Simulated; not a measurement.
# Ta4O10, r2SCAN: a self-consistent calculation at fixed positions

Program: an electronic-structure code (development build), plane waves with its own PAW datasets. The cell matches entry 2102123 of the Crystallography Open Database, at 1.000 times its volume per atom.

## Input

Lengths are in Å, energies in eV and positions fractional. Keys for the starting density, mixing and convergence are left out.

```yaml
crystal:
  lattice:
    - [6.39265, 2.42685, 0.0]
    - [6.39265, -2.42685, 0.0]
    - [1.36195, 0.0, -5.35719]
  atoms:
    - { symbol: Ta, position: [0.3865, 0.8925, 0.7377] }
    - { symbol: Ta, position: [0.1075, 0.6135, 0.7623] }
    - { symbol: Ta, position: [0.6135, 0.1075, 0.2623] }
    - { symbol: Ta, position: [0.8925, 0.3865, 0.2377] }
    - { symbol: O, position: [0.102, 0.898, 0.75] }
    - { symbol: O, position: [0.898, 0.102, 0.25] }
    - { symbol: O, position: [0.44, 0.338, 0.01] }
    - { symbol: O, position: [0.662, 0.56, 0.49] }
    - { symbol: O, position: [0.56, 0.662, 0.99] }
    - { symbol: O, position: [0.338, 0.44, 0.51] }
    - { symbol: O, position: [0.73, 0.868, 0.645] }
    - { symbol: O, position: [0.132, 0.27, 0.855] }
    - { symbol: O, position: [0.27, 0.132, 0.355] }
    - { symbol: O, position: [0.868, 0.73, 0.145] }
kpoints:
  mp_grid: { grid: [4, 4, 4], shift: [0.5, 0.5, 0.5] }
magnetization:
  spin_polarized: false
scf:
  occupations: { method: fermi_dirac }
  lower_state_search: "off"
hamiltonian:
  pseudopotentials: { kind: paw }
  xc: r2scan
basis:
  ecutwfc: 500
```

## Result

- Free energy: -45478.1263 eV per cell, -3248.4376 eV per atom (its zero depends on the PAW datasets)
- Energy extrapolated to zero smearing: -45478.1263 eV per cell
- Valence electrons: 112
- k-points at the start of the run: 20
- Spin: not polarised

Electrons near each atom are the smooth valence density's integral over a sphere (radii in Å: Ta 1.40, O 0.95). The spheres may overlap, only waves up to 11 Å⁻¹ are summed, and the values aren't ionic charges.

| Atom | Electrons |
|---|---|
| Ta 1 | 12.43 |
| Ta 2 | 12.43 |
| Ta 3 | 12.43 |
| Ta 4 | 12.43 |
| O 5 | 5.86 |
| O 6 | 5.86 |
| O 7 | 5.99 |
| O 8 | 5.99 |
| O 9 | 5.99 |
| O 10 | 5.99 |
| O 11 | 5.85 |
| O 12 | 5.85 |
| O 13 | 5.85 |
| O 14 | 5.85 |

Long-wave Fourier components of the smooth valence density, as its integral over the cell times exp(-iG·r), in electrons:

| h k l | d, Å | Re | Im |
|---|---|---|---|
| 1 1 0 | 6.196 | -10.8 | 0.00 |
| 0 1 0 | 4.519 | -0.62 | 0.00 |
| 1 0 0 | 4.519 | -0.62 | 0.00 |
| 0 1 1 | 3.618 | -26.4 | 0.00 |
| 1 0 1 | 3.618 | 26.4 | 0.00 |
| 0 1 -1 | 3.311 | 19.7 | 0.00 |
| 1 0 -1 | 3.311 | -19.7 | 0.00 |
| 1 2 0 | 3.146 | 2.29 | 0.00 |
| 2 1 0 | 3.146 | 2.29 | 0.00 |
| 2 2 0 | 3.098 | -26.7 | 0.00 |
| 1 2 1 | 2.966 | 18.7 | 0.00 |
| 2 1 1 | 2.966 | -18.7 | 0.00 |
| 1 1 2 | 2.714 | 10.3 | 0.00 |
| 0 0 2 | 2.679 | -18.2 | 0.00 |

This state isn't known to be the ground state.
